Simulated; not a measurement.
# O3NCH4, RPBE: a self-consistent calculation at fixed positions

Program: an electronic-structure code (development build), plane waves with its own PAW datasets. The system is an isolated atom, molecule or cluster in a periodic box.

## Input

Lengths are in Å, energies in eV and positions fractional. Keys for the starting density, mixing and convergence are left out.

```yaml
crystal:
  lattice:
    - [10.74248, 0.0, 0.0]
    - [0.0, 10.540512, 0.0]
    - [0.0, 0.0, 10.697753]
  atoms:
    - { symbol: O, position: [0.616793768, 0.448837256, 0.558659821] }
    - { symbol: "N", position: [0.550450484, 0.452596295, 0.449663737] }
    - { symbol: O, position: [0.634745253, 0.489222339, 0.367962809], spin: 1.0 }
    - { symbol: C, position: [0.456287081, 0.549652777, 0.463757515] }
    - { symbol: O, position: [0.365254747, 0.509664282, 0.550521254] }
    - { symbol: H, position: [0.616070252, 0.364902691, 0.59271732] }
    - { symbol: H, position: [0.502388915, 0.635097309, 0.497905649] }
    - { symbol: H, position: [0.416940132, 0.567516362, 0.375480806] }
    - { symbol: H, position: [0.405319952, 0.508546187, 0.632037191] }
kpoints:
  mp_grid: { grid: [1, 1, 1], shift: [0.0, 0.0, 0.0] }
magnetization:
  spin_polarized: true
scf:
  occupations: { method: gaussian, width: 0.0284 }
hamiltonian:
  pseudopotentials: { kind: paw }
  xc: rpbe
basis:
  ecutwfc: 420
```

## Result

- Free energy: -2404.3616 eV per cell, -267.1513 eV per atom (its zero depends on the PAW datasets)
- Energy extrapolated to zero smearing: -2404.3616 eV per cell
- Valence electrons: 31
- k-points at the start of the run: 1
- Spin: collinear
- Total spin moment of the cell: about 1.0 μB

Electrons near each atom are the smooth valence density's integral over a sphere (radii in Å: O 0.95, N 1.02, C 1.06, H 0.66). The spheres may overlap, only waves up to 11 Å⁻¹ are summed, and the values aren't ionic charges. The spin moments are the program's own, from other spheres that don't overlap.

| Atom | Electrons | Spin moment, μB |
|---|---|---|
| O 1 | 6.03 | 0.01 |
| N 2 | 5.85 | 0.15 |
| O 3 | 5.76 | 0.34 |
| C 4 | 4.97 | 0.01 |
| O 5 | 5.97 | 0.00 |
| H 6 | 1.08 | 0.00 |
| H 7 | 0.89 | 0.01 |
| H 8 | 0.94 | 0.00 |
| H 9 | 1.05 | 0.00 |

Long-wave Fourier components of the smooth valence density, as its integral over the cell times exp(-iG·r), in electrons:

| h k l | d, Å | Re | Im |
|---|---|---|---|
| 1 0 0 | 10.742 | -23.4 | 4.07 |
| 0 0 1 | 10.698 | -26.3 | -2.38 |
| 0 1 0 | 10.540 | -28.6 | -1.65 |
| 1 0 1 | 7.580 | 23.3 | -0.56 |
| 1 0 -1 | 7.580 | 16.9 | -4.60 |
| 1 1 0 | 7.524 | 24.5 | -2.63 |
| 1 -1 0 | 7.524 | 18.5 | -4.65 |
| 0 1 1 | 7.508 | 24.8 | 3.71 |
| 0 1 -1 | 7.508 | 23.7 | -0.96 |
| 1 1 1 | 6.154 | -24.7 | -0.36 |
| 1 1 -1 | 6.154 | -17.3 | 3.15 |
| 1 -1 1 | 6.154 | -18.6 | 0.93 |
| 1 -1 -1 | 6.154 | -13.0 | 5.20 |
| 2 0 0 | 5.371 | 6.87 | -5.56 |

This state isn't known to be the ground state.
